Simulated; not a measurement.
# Bi4S8Co7Ta, a composed functional: a self-consistent calculation at fixed positions

Program: an electronic-structure code (development build), plane waves with its own PAW datasets. The cell is a crystal's, with a point defect. It was generated, and needn't be a real material.

## Input

Lengths are in Å, energies in eV and positions fractional. Keys for the starting density, mixing and convergence are left out.

```yaml
crystal:
  lattice:
    - [2.139506, 1.940978, 6.446828]
    - [7.913743, 0.155836, 0.139243]
    - [4.112707, 7.884343, 0.013077]
  atoms:
    - { symbol: Bi, position: [0.994715, 0.009362, 0.007114], spin: 0.0 }
    - { symbol: Bi, position: [0.001624, 0.500543, 0.982391], spin: 0.0 }
    - { symbol: Bi, position: [0.991779, 0.25407, 0.491344], spin: 0.0 }
    - { symbol: Bi, position: [0.994222, 0.759812, 0.49426], spin: 0.0 }
    - { symbol: S, position: [0.684049, 0.159675, 0.337637], spin: 0.0 }
    - { symbol: S, position: [0.703184, 0.652259, 0.326337], spin: 0.0 }
    - { symbol: S, position: [0.687729, 0.415304, 0.814781], spin: 0.0 }
    - { symbol: S, position: [0.695773, 0.907115, 0.83557], spin: 0.0 }
    - { symbol: S, position: [0.300478, 0.097125, 0.166697], spin: 0.0 }
    - { symbol: S, position: [0.291042, 0.571314, 0.176641], spin: 0.0 }
    - { symbol: S, position: [0.295448, 0.346468, 0.681647], spin: 0.0 }
    - { symbol: S, position: [0.298858, 0.844764, 0.671513], spin: 0.0 }
    - { symbol: Co, position: [0.505128, 0.050386, 0.634468], spin: 3.0 }
    - { symbol: Co, position: [0.480163, 0.568647, 0.617407], spin: 3.0 }
    - { symbol: Ta, position: [0.489762, 0.312011, 0.127228], spin: 0.0 }
    - { symbol: Co, position: [0.509404, 0.8153, 0.119958], spin: 3.0 }
    - { symbol: Co, position: [0.516873, 0.167228, 0.883067], spin: 3.0 }
    - { symbol: Co, position: [0.497213, 0.693032, 0.873942], spin: 3.0 }
    - { symbol: Co, position: [0.494327, 0.424705, 0.389444], spin: 3.0 }
    - { symbol: Co, position: [0.501567, 0.928291, 0.379418], spin: 3.0 }
kpoints:
  mp_grid: { grid: [3, 3, 3], shift: [0.5, 0.0, 0.5] }
magnetization:
  spin_polarized: true
scf:
  occupations: { method: fermi_dirac }
hamiltonian:
  pseudopotentials: { kind: paw }
  xc: { exchange: { b88: 0.12, rpbe: 0.88 }, correlation: lyp }
basis:
  ecutwfc: 420
```

## Result

- Free energy: -102709.7327 eV per cell, -5135.4866 eV per atom (its zero depends on the PAW datasets)
- Energy extrapolated to zero smearing: -102709.3809 eV per cell
- Valence electrons: 240
- k-points at the start of the run: 14
- Spin: collinear

Electrons near each atom are the smooth valence density's integral over a sphere (radii in Å: Bi 1.40, S 1.32, Co 1.39, Ta 1.40). The spheres may overlap, only waves up to 11 Å⁻¹ are summed, and the values aren't ionic charges. The spin moments are the program's own, from other spheres that don't overlap.

| Atom | Electrons | Spin moment, μB |
|---|---|---|
| Bi 1 | 12.64 | 0.00 |
| Bi 2 | 12.63 | -0.04 |
| Bi 3 | 12.62 | -0.03 |
| Bi 4 | 12.62 | -0.02 |
| S 5 | 5.59 | 0.01 |
| S 6 | 5.40 | 0.05 |
| S 7 | 5.50 | 0.02 |
| S 8 | 5.55 | 0.02 |
| S 9 | 5.57 | 0.01 |
| S 10 | 5.58 | 0.02 |
| S 11 | 5.40 | 0.04 |
| S 12 | 5.43 | 0.05 |
| Co 13 | 16.70 | 1.17 |
| Co 14 | 16.77 | 1.18 |
| Ta 15 | 11.59 | -0.07 |
| Co 16 | 16.66 | 1.28 |
| Co 17 | 16.88 | 0.79 |
| Co 18 | 16.72 | 1.01 |
| Co 19 | 16.73 | 1.05 |
| Co 20 | 16.72 | 1.08 |

Long-wave Fourier components of the smooth valence density, as its integral over the cell times exp(-iG·r), in electrons:

| h k l | d, Å | Re | Im |
|---|---|---|---|
| 0 0 1 | 7.498 | -3.86 | 4.55 |
| 0 1 0 | 6.842 | 4.91 | 5.40 |
| 0 1 1 | 6.551 | 4.48 | 0.99 |
| 1 0 0 | 6.422 | -83.0 | 0.72 |
| 1 1 1 | 5.953 | -8.00 | -2.17 |
| 1 0 1 | 5.721 | 3.89 | -3.94 |
| 1 1 0 | 5.146 | -4.87 | -1.96 |
| 1 -1 0 | 4.326 | -5.33 | 11.8 |
| 1 0 -1 | 4.323 | 4.17 | 6.67 |
| 1 1 2 | 4.293 | -0.42 | -0.72 |
| 0 1 -1 | 4.264 | 3.83 | 3.44 |
| 0 1 2 | 4.055 | 4.74 | -3.58 |
| 1 -1 -1 | 3.867 | -3.74 | 8.39 |
| 1 2 1 | 3.818 | 21.1 | 4.67 |

This state isn't known to be the ground state.
